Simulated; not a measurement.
# Rh3YB2, a composed functional +U: a self-consistent calculation at fixed positions

Program: an electronic-structure code (development build), plane waves with its own PAW datasets. The cell is a known structure type with other elements put in, at an estimated volume. It was generated, and needn't be a real material.

## Input

Lengths are in Å, energies in eV and positions fractional. Keys for the starting density, mixing and convergence are left out.

```yaml
crystal:
  lattice:
    - [5.601694, 0.0, 0.0]
    - [-2.800847, 4.851213, 0.0]
    - [0.0, 0.0, 2.945658]
  atoms:
    - { symbol: Rh, position: [0.5, 0.0, 0.0] }
    - { symbol: Rh, position: [0.5, 0.5, 0.0] }
    - { symbol: Rh, position: [0.0, 0.5, 0.0] }
    - { symbol: "Y", position: [0.0, 0.0, 0.5] }
    - { symbol: B, position: [0.3333, 0.6667, 0.5] }
    - { symbol: B, position: [0.6666, 0.3333, 0.5] }
kpoints:
  mp_grid: { grid: [4, 4, 6], shift: [0.0, 0.0, 0.0] }
magnetization:
  spin_polarized: false
scf:
  occupations: { method: fermi_dirac, width: 0.0333 }
  lower_state_search: "off"
hamiltonian:
  pseudopotentials: { kind: paw }
  xc: { exchange: r2scan, correlation: pbe }
  hubbard:
    projectors: all-electron-ortho-atomic
    sites: [{ species: Rh, l: d, u_eff: 2.55 }]
basis:
  ecutwfc: 500
```

## Result

- Free energy: -23415.5136 eV per cell, -3902.5856 eV per atom (its zero depends on the PAW datasets)
- Energy extrapolated to zero smearing: -23415.5091 eV per cell
- Valence electrons: 68
- k-points at the start of the run: 28
- Spin: not polarised

Electrons near each atom are the smooth valence density's integral over a sphere (radii in Å: Rh 1.40, Y 1.40, B 1.15). The spheres may overlap, only waves up to 11 Å⁻¹ are summed, and the values aren't ionic charges.

| Atom | Electrons |
|---|---|
| Rh 1 | 16.68 |
| Rh 2 | 16.68 |
| Rh 3 | 16.68 |
| Y 4 | 8.90 |
| B 5 | 3.02 |
| B 6 | 3.02 |

Eigenvalues of the Hubbard occupation matrices (for one spin):

- Rh 1 4d: 0.74 0.78 0.80 0.88 0.94
- Rh 2 4d: 0.74 0.78 0.80 0.88 0.94
- Rh 3 4d: 0.74 0.78 0.80 0.88 0.94

Long-wave Fourier components of the smooth valence density, as its integral over the cell times exp(-iG·r), in electrons:

| h k l | d, Å | Re | Im |
|---|---|---|---|
| 0 1 0 | 4.851 | -8.42 | 0.00 |
| 1 0 0 | 4.851 | -8.43 | 0.00 |
| 1 -1 0 | 4.851 | -8.43 | 0.00 |
| 0 0 1 | 2.946 | 24.1 | 0.00 |
| 1 1 0 | 2.801 | -3.08 | 0.00 |
| 1 -2 0 | 2.801 | -3.08 | 0.00 |
| 2 -1 0 | 2.801 | -3.08 | 0.00 |
| 0 1 1 | 2.518 | -12.2 | 0.00 |
| 0 1 -1 | 2.518 | -12.2 | 0.00 |
| 1 0 1 | 2.518 | -12.2 | 0.00 |
| 1 0 -1 | 2.518 | -12.2 | 0.00 |
| 1 -1 1 | 2.518 | -12.2 | 0.00 |
| 1 -1 -1 | 2.518 | -12.2 | 0.00 |
| 0 2 0 | 2.426 | 29.1 | 0.00 |

This state isn't known to be the ground state.
